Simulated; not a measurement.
# O10V4Li2, r2SCAN: a self-consistent calculation at fixed positions

Program: an electronic-structure code (development build), plane waves with its own PAW datasets. The cell is strained, with displaced atoms. It was generated, and needn't be a real material.

## Input

Lengths are in Å, energies in eV and positions fractional. Keys for the starting density, mixing and convergence are left out.

```yaml
crystal:
  lattice:
    - [-10.92302783, 0.02356125, 0.01780057]
    - [0.00752824, -4.90525681, 1.78578298]
    - [-0.01323118, 4.89556194, 1.75912087]
  atoms:
    - { symbol: O, position: [0.86985147, 0.93351812, 0.03268675] }
    - { symbol: O, position: [0.12966247, 0.03580129, 0.94281236] }
    - { symbol: O, position: [0.37093642, 0.04463076, 0.97762131] }
    - { symbol: O, position: [0.62680043, 0.95519615, 0.04937945] }
    - { symbol: V, position: [0.59312642, 0.80449638, 0.21805302] }
    - { symbol: V, position: [0.40281234, 0.22256101, 0.81307868] }
    - { symbol: V, position: [0.09724946, 0.23137637, 0.81222502] }
    - { symbol: V, position: [0.89756171, 0.78157874, 0.18043433] }
    - { symbol: O, position: [0.92194667, 0.2002993, 0.72887137] }
    - { symbol: O, position: [0.07343949, 0.75097829, 0.2162186] }
    - { symbol: O, position: [0.43066398, 0.75926989, 0.22299514] }
    - { symbol: O, position: [0.57500121, 0.24467506, 0.77752512] }
    - { symbol: Li, position: [0.24492675, 0.89128181, 0.10314229] }
    - { symbol: Li, position: [0.75450162, 0.13550518, 0.90689398] }
    - { symbol: O, position: [0.74410026, 0.72782186, 0.29055165] }
    - { symbol: O, position: [0.25141051, 0.28549462, 0.70712437] }
kpoints:
  mp_grid: { grid: [2, 5, 5], shift: [0.0, 0.5, 0.0] }
magnetization:
  spin_polarized: false
scf:
  occupations: { method: fermi_dirac, width: 0.144 }
  lower_state_search: "off"
hamiltonian:
  pseudopotentials: { kind: paw }
  xc: r2scan
basis:
  ecutwfc: 500
```

## Result

- Free energy: -17777.5420 eV per cell, -1111.0964 eV per atom (its zero depends on the PAW datasets)
- Energy extrapolated to zero smearing: -17777.3841 eV per cell
- Valence electrons: 118
- k-points at the start of the run: 26
- Spin: not polarised

Electrons near each atom are the smooth valence density's integral over a sphere (radii in Å: O 0.95, V 1.40, Li 1.40). The spheres may overlap, only waves up to 11 Å⁻¹ are summed, and the values aren't ionic charges.

| Atom | Electrons |
|---|---|
| O 1 | 5.92 |
| O 2 | 5.70 |
| O 3 | 5.64 |
| O 4 | 5.74 |
| V 5 | 14.70 |
| V 6 | 13.86 |
| V 7 | 14.21 |
| V 8 | 14.74 |
| O 9 | 5.84 |
| O 10 | 5.87 |
| O 11 | 5.89 |
| O 12 | 5.86 |
| Li 13 | 3.48 |
| Li 14 | 3.24 |
| O 15 | 5.82 |
| O 16 | 5.78 |

Long-wave Fourier components of the smooth valence density, as its integral over the cell times exp(-iG·r), in electrons:

| h k l | d, Å | Re | Im |
|---|---|---|---|
| 1 0 0 | 10.923 | -0.77 | 0.33 |
| 2 0 0 | 5.462 | 10.9 | 0.01 |
| 0 1 -1 | 4.900 | -47.1 | 2.61 |
| 1 -1 1 | 4.478 | 9.96 | -1.56 |
| 1 1 -1 | 4.464 | -9.43 | -0.50 |
| 2 -1 1 | 3.655 | -13.4 | 0.94 |
| 3 0 0 | 3.641 | -2.12 | 0.23 |
| 2 1 -1 | 3.640 | -15.9 | 0.99 |
| 0 1 0 | 3.339 | 28.4 | 0.48 |
| 0 0 1 | 3.328 | 33.3 | -0.48 |
| 1 1 0 | 3.195 | -22.0 | 2.31 |
| 1 -1 0 | 3.192 | 20.8 | 1.13 |
| 1 0 1 | 3.187 | 20.5 | 0.75 |
| 1 0 -1 | 3.179 | -19.8 | -3.23 |

This state isn't known to be the ground state.
